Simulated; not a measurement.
# Sr2Ti2N4, r2SCAN: a self-consistent calculation at fixed positions

Program: an electronic-structure code (development build), plane waves with its own PAW datasets. The cell is a known structure type with other elements put in, then strained and with its atoms displaced. It was generated, and needn't be a real material.

## Input

Lengths are in Å, energies in eV and positions fractional. Keys for the starting density, mixing and convergence are left out.

```yaml
crystal:
  lattice:
    - [4.123123, -0.011547, -0.008298]
    - [-0.010599, 3.786419, 0.000623]
    - [-0.015899, 0.001301, 7.929786]
  atoms:
    - { symbol: Sr, position: [0.245803, 0.763746, 0.856486] }
    - { symbol: Sr, position: [0.749683, 0.278522, 0.14396] }
    - { symbol: Ti, position: [0.254509, 0.750355, 0.405333] }
    - { symbol: Ti, position: [0.751978, 0.255645, 0.579756] }
    - { symbol: "N", position: [0.243142, 0.238711, 0.524023] }
    - { symbol: "N", position: [0.760906, 0.747505, 0.472715] }
    - { symbol: "N", position: [0.249132, 0.754755, 0.165735] }
    - { symbol: "N", position: [0.727894, 0.235238, 0.844208] }
kpoints:
  mp_grid: { grid: [5, 5, 3], shift: [0.0, 0.5, 0.5] }
magnetization:
  spin_polarized: false
scf:
  occupations: { method: fermi_dirac }
  lower_state_search: "off"
hamiltonian:
  pseudopotentials: { kind: paw }
  xc: r2scan
basis:
  ecutwfc: 500
```

## Result

- Free energy: -13670.0495 eV per cell, -1708.7562 eV per atom (its zero depends on the PAW datasets)
- Energy extrapolated to zero smearing: -13670.0492 eV per cell
- Valence electrons: 64
- k-points at the start of the run: 38
- Spin: not polarised

Electrons near each atom are the smooth valence density's integral over a sphere (radii in Å: Sr 1.40, Ti 1.40, N 1.02). The spheres may overlap, only waves up to 11 Å⁻¹ are summed, and the values aren't ionic charges.

| Atom | Electrons |
|---|---|
| Sr 1 | 8.10 |
| Sr 2 | 8.13 |
| Ti 3 | 11.45 |
| Ti 4 | 11.27 |
| N 5 | 4.91 |
| N 6 | 4.93 |
| N 7 | 4.84 |
| N 8 | 4.74 |

Long-wave Fourier components of the smooth valence density, as the integral over the cell of the density times exp(-iG·r), in electrons:

| h k l | d, Å | Re | Im |
|---|---|---|---|
| 0 0 1 | 7.930 | -12.2 | -1.12 |
| 1 0 0 | 4.123 | -0.09 | -0.04 |
| 0 0 2 | 3.965 | 9.13 | 1.19 |
| 0 1 0 | 3.786 | -0.08 | 0.11 |
| 1 0 -1 | 3.664 | 4.69 | 0.03 |
| 1 0 1 | 3.652 | -5.81 | -0.39 |
| 0 1 1 | 3.417 | 7.77 | 1.45 |
| 0 1 -1 | 3.416 | -7.80 | -1.02 |
| 1 0 -2 | 2.864 | -12.1 | 2.02 |
| 1 0 2 | 2.852 | 13.0 | 0.94 |
| 1 -1 0 | 2.797 | -22.1 | -1.88 |
| 1 1 0 | 2.781 | 21.9 | -1.06 |
| 0 1 2 | 2.739 | -16.1 | -0.14 |
| 0 1 -2 | 2.738 | 16.1 | -2.89 |

This state isn't known to be the ground state.
